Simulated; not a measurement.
# O7SrNb2Cd2, PBE: a self-consistent calculation at fixed positions

Program: an electronic-structure code (development build), plane waves with its own PAW datasets. The cell is disordered. It was generated, and needn't be a real material.

## Input

Lengths are in Å, energies in eV and positions fractional. Keys for the starting density, mixing and convergence are left out.

```yaml
crystal:
  lattice:
    - [6.060826, -0.491019, -0.387853]
    - [-0.108143, 6.01069, 1.015745]
    - [0.591745, 0.993335, 4.926952]
  atoms:
    - { symbol: O, position: [0.994169, 0.265265, 0.12185] }
    - { symbol: O, position: [0.6323, 0.248214, 0.72285] }
    - { symbol: Sr, position: [0.221725, 0.332285, 0.654755] }
    - { symbol: O, position: [0.789358, 0.017556, 0.721973] }
    - { symbol: Nb, position: [0.185639, 0.730335, 0.035548] }
    - { symbol: Nb, position: [0.5733, 0.160576, 0.274003] }
    - { symbol: Cd, position: [0.671941, 0.643665, 0.442541] }
    - { symbol: Cd, position: [0.05235, 0.921412, 0.460718] }
    - { symbol: O, position: [0.374875, 0.777192, 0.586721] }
    - { symbol: O, position: [0.58107, 0.847029, 0.996075] }
    - { symbol: O, position: [0.859687, 0.011612, 0.063994] }
    - { symbol: O, position: [0.896463, 0.416597, 0.327133] }
kpoints:
  mp_grid: { grid: [3, 3, 4], shift: [0.0, 0.0, 0.0] }
magnetization:
  spin_polarized: false
scf:
  occupations: { method: fermi_dirac }
  lower_state_search: "off"
hamiltonian:
  pseudopotentials: { kind: paw }
  xc: pbe
basis:
  ecutwfc: 420
```

## Result

- Free energy: -33110.2935 eV per cell, -2759.1911 eV per atom (its zero depends on the PAW datasets)
- Energy extrapolated to zero smearing: -33110.1391 eV per cell
- Valence electrons: 118
- k-points at the start of the run: 19
- Spin: not polarised

Electrons near each atom are the smooth valence density's integral over a sphere (radii in Å: O 0.95, Sr 1.40, Nb 1.40, Cd 1.40). The spheres may overlap, only waves up to 11 Å⁻¹ are summed, and the values aren't ionic charges.

| Atom | Electrons |
|---|---|
| O 1 | 5.47 |
| O 2 | 5.47 |
| Sr 3 | 8.12 |
| O 4 | 5.42 |
| Nb 5 | 10.95 |
| Nb 6 | 10.81 |
| Cd 7 | 18.82 |
| Cd 8 | 18.98 |
| O 9 | 5.53 |
| O 10 | 5.44 |
| O 11 | 5.47 |
| O 12 | 5.52 |

Long-wave Fourier components of the smooth valence density, as its integral over the cell times exp(-iG·r), in electrons:

| h k l | d, Å | Re | Im |
|---|---|---|---|
| 1 0 0 | 6.037 | 6.78 | 13.2 |
| 0 1 0 | 5.655 | 14.8 | 12.3 |
| 0 0 1 | 4.718 | -22.7 | -12.9 |
| 0 1 1 | 4.508 | 5.77 | -7.45 |
| 1 -1 0 | 4.423 | 4.74 | 0.62 |
| 1 1 0 | 3.883 | 14.9 | -1.39 |
| 1 0 1 | 3.875 | 8.08 | -12.2 |
| 1 -1 -1 | 3.656 | -15.0 | 16.2 |
| 1 0 -1 | 3.577 | -7.68 | -0.58 |
| 1 1 1 | 3.570 | -11.4 | 14.3 |
| 0 1 -1 | 3.113 | 0.90 | -9.62 |
| 2 0 0 | 3.018 | 1.05 | -24.1 |
| 0 2 1 | 2.936 | -14.3 | -1.90 |
| 1 -1 1 | 2.920 | -29.1 | 18.6 |

This state isn't known to be the ground state.
